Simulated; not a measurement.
# NbO6Ba2Tb, PBE: a self-consistent calculation at fixed positions

Program: an electronic-structure code (development build), plane waves with its own PAW datasets. The cell is strained, with displaced atoms. It was generated, and needn't be a real material.

## Input

Lengths are in Å, energies in eV and positions fractional. Keys for the starting density, mixing and convergence are left out.

```yaml
crystal:
  lattice:
    - [0.005533, 6.131283, 0.006532]
    - [6.113613, 0.005533, 0.002428]
    - [3.057853, 3.063779, -4.335383]
  atoms:
    - { symbol: Nb, position: [0.523376, 0.51318, 0.977974] }
    - { symbol: O, position: [0.286326, 0.277692, 0.974716] }
    - { symbol: O, position: [0.229371, 0.698865, 0.983319] }
    - { symbol: O, position: [0.704799, 0.768844, 0.983319] }
    - { symbol: O, position: [0.764339, 0.309173, 0.983733] }
    - { symbol: Ba, position: [0.74762, 0.24427, 0.516512] }
    - { symbol: Ba, position: [0.248817, 0.768933, 0.469276] }
    - { symbol: O, position: [0.288731, 0.257306, 0.448248] }
    - { symbol: O, position: [0.698578, 0.707454, 0.575558] }
    - { symbol: Tb, position: [0.000134, 0.980491, 0.009938] }
kpoints:
  mp_grid: { grid: [4, 4, 4], shift: [0.0, 0.0, 0.5] }
magnetization:
  spin_polarized: false
scf:
  occupations: { method: fermi_dirac }
  lower_state_search: "off"
hamiltonian:
  pseudopotentials: { kind: paw }
  xc: pbe
basis:
  ecutwfc: 420
```

## Result

- Free energy: -29808.2328 eV per cell, -2980.8233 eV per atom (its zero depends on the PAW datasets)
- Energy extrapolated to zero smearing: -29807.7829 eV per cell
- Valence electrons: 88
- k-points at the start of the run: 32
- Spin: not polarised

Electrons near each atom are the smooth valence density's integral over a sphere (radii in Å: Nb 1.40, O 0.95, Ba 1.40, Tb 1.40). The spheres may overlap, only waves up to 11 Å⁻¹ are summed, and the values aren't ionic charges.

| Atom | Electrons |
|---|---|
| Nb 1 | 12.45 |
| O 2 | 5.64 |
| O 3 | 5.65 |
| O 4 | 5.71 |
| O 5 | 5.69 |
| Ba 6 | 7.34 |
| Ba 7 | 7.33 |
| O 8 | 5.64 |
| O 9 | 5.83 |
| Tb 10 | 16.87 |

Long-wave Fourier components of the smooth valence density, as its integral over the cell times exp(-iG·r), in electrons:

| h k l | d, Å | Re | Im |
|---|---|---|---|
| 1 0 0 | 5.013 | 0.94 | 1.09 |
| 1 0 1 | 5.003 | 1.15 | -1.17 |
| 0 1 0 | 5.000 | 0.68 | 2.46 |
| 0 1 1 | 4.996 | -0.01 | 0.06 |
| 0 0 1 | 4.340 | 23.7 | 3.12 |
| 1 1 1 | 4.333 | 21.9 | 1.49 |
| 1 -1 0 | 4.325 | 22.5 | -2.39 |
| 1 1 0 | 3.070 | 16.6 | -0.59 |
| 2 0 1 | 3.066 | 17.7 | -4.15 |
| 1 -1 -1 | 3.065 | 17.5 | -1.18 |
| 1 1 2 | 3.063 | 16.1 | 1.03 |
| 1 -1 1 | 3.062 | 16.2 | 1.67 |
| 0 2 1 | 3.057 | 18.3 | 4.14 |
| 1 0 -1 | 2.619 | 9.56 | 3.04 |

This state isn't known to be the ground state.
